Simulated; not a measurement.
# Os2Ga2, r2SCAN: a self-consistent calculation at fixed positions

Program: an electronic-structure code (development build), plane waves with its own PAW datasets. The cell is a known structure type with other elements put in, at an estimated volume. It was generated, and needn't be a real material.

## Input

Lengths are in Å, energies in eV and positions fractional. Keys for the starting density, mixing and convergence are left out.

```yaml
crystal:
  lattice:
    - [3.858057, 0.0, 0.0]
    - [-1.929028, 3.341179, 0.0]
    - [0.0, 0.0, 6.284214]
  atoms:
    - { symbol: Os, position: [0.3333, 0.6667, 0.0] }
    - { symbol: Os, position: [0.6666, 0.3333, 0.5] }
    - { symbol: Ga, position: [0.3333, 0.6667, 0.37] }
    - { symbol: Ga, position: [0.6666, 0.3333, 0.87] }
kpoints:
  mp_grid: { grid: [5, 5, 3], shift: [0.0, 0.0, 0.5] }
magnetization:
  spin_polarized: false
scf:
  occupations: { method: fermi_dirac, width: 0.0416 }
  lower_state_search: "off"
hamiltonian:
  pseudopotentials: { kind: paw }
  xc: r2scan
basis:
  ecutwfc: 500
```

## Result

- Free energy: -30369.1327 eV per cell, -7592.2832 eV per atom (its zero depends on the PAW datasets)
- Energy extrapolated to zero smearing: -30369.0939 eV per cell
- Valence electrons: 58
- k-points at the start of the run: 18
- Spin: not polarised

Electrons near each atom are the smooth valence density's integral over a sphere (radii in Å: Os 1.40, Ga 1.40). The spheres may overlap, only waves up to 11 Å⁻¹ are summed, and the values aren't ionic charges.

| Atom | Electrons |
|---|---|
| Os 1 | 14.86 |
| Os 2 | 14.86 |
| Ga 3 | 12.83 |
| Ga 4 | 12.83 |

Long-wave Fourier components of the smooth valence density, as its integral over the cell times exp(-iG·r), in electrons:

| h k l | d, Å | Re | Im |
|---|---|---|---|
| 0 1 0 | 3.341 | -19.7 | 0.00 |
| 1 0 0 | 3.341 | -19.7 | -0.01 |
| 1 -1 0 | 3.341 | -19.7 | -0.01 |
| 0 0 2 | 3.142 | 17.9 | 18.6 |
| 0 1 1 | 2.950 | 11.4 | 4.78 |
| 0 1 -1 | 2.950 | -11.4 | 4.78 |
| 1 0 1 | 2.950 | -11.4 | -4.78 |
| 1 0 -1 | 2.950 | 11.4 | -4.78 |
| 1 -1 1 | 2.950 | 11.4 | 4.78 |
| 1 -1 -1 | 2.950 | -11.4 | 4.78 |
| 0 1 2 | 2.289 | -6.03 | -7.62 |
| 0 1 -2 | 2.289 | -6.03 | 7.62 |
| 1 0 2 | 2.289 | -6.03 | -7.63 |
| 1 0 -2 | 2.289 | -6.04 | 7.63 |

This state isn't known to be the ground state.
